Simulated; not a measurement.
# Sb3Ti2Cu, r2SCAN: a self-consistent calculation at fixed positions

Program: an electronic-structure code (development build), plane waves with its own PAW datasets. The cell is strained, with displaced atoms. It was generated, and needn't be a real material.

## Input

Lengths are in Å, energies in eV and positions fractional. Keys for the starting density, mixing and convergence are left out.

```yaml
crystal:
  lattice:
    - [3.971873, -0.035005, 0.027097]
    - [-0.035005, 3.987365, -0.009432]
    - [0.059697, -0.020779, 8.837375]
  atoms:
    - { symbol: Sb, position: [0.039201, 0.508902, 0.385455] }
    - { symbol: Sb, position: [0.519707, 0.009335, 0.622303] }
    - { symbol: Ti, position: [0.935608, 0.49901, 0.743605] }
    - { symbol: Ti, position: [0.47215, 0.988817, 0.268459] }
    - { symbol: Sb, position: [0.469085, 0.457175, 0.012391] }
    - { symbol: Cu, position: [0.992203, 0.976009, 0.991571] }
kpoints:
  mp_grid: { grid: [5, 5, 2], shift: [0.5, 0.0, 0.5] }
magnetization:
  spin_polarized: false
scf:
  occupations: { method: fermi_dirac, width: 0.0528 }
  lower_state_search: "off"
hamiltonian:
  pseudopotentials: { kind: paw }
  xc: r2scan
basis:
  ecutwfc: 500
```

## Result

- Free energy: -31138.0773 eV per cell, -5189.6795 eV per atom (its zero depends on the PAW datasets)
- Energy extrapolated to zero smearing: -31138.0563 eV per cell
- Valence electrons: 88
- k-points at the start of the run: 25
- Spin: not polarised

Electrons near each atom are the smooth valence density's integral over a sphere (radii in Å: Sb 1.40, Ti 1.40, Cu 1.40). The spheres may overlap, only waves up to 11 Å⁻¹ are summed, and the values aren't ionic charges.

| Atom | Electrons |
|---|---|
| Sb 1 | 13.09 |
| Sb 2 | 13.11 |
| Ti 3 | 10.55 |
| Ti 4 | 10.58 |
| Sb 5 | 13.10 |
| Cu 6 | 18.33 |

Long-wave Fourier components of the smooth valence density, as its integral over the cell times exp(-iG·r), in electrons:

| h k l | d, Å | Re | Im |
|---|---|---|---|
| 0 0 1 | 8.837 | 9.95 | 0.46 |
| 0 0 2 | 4.418 | 11.6 | 1.29 |
| 0 1 0 | 3.987 | 5.51 | 0.08 |
| 1 0 0 | 3.971 | 4.67 | -0.69 |
| 1 0 1 | 3.641 | -1.37 | 3.42 |
| 0 1 -1 | 3.640 | 4.30 | 0.52 |
| 0 1 1 | 3.628 | 6.49 | -1.37 |
| 1 0 -1 | 3.604 | 13.6 | -3.82 |
| 1 0 2 | 2.974 | 10.5 | 15.1 |
| 0 1 -2 | 2.967 | 7.00 | 11.9 |
| 0 1 2 | 2.953 | 3.51 | -12.9 |
| 0 0 3 | 2.946 | 36.8 | -0.90 |
| 1 0 -2 | 2.934 | 3.61 | -20.5 |
| 1 -1 0 | 2.839 | -7.34 | -3.40 |

This state isn't known to be the ground state.
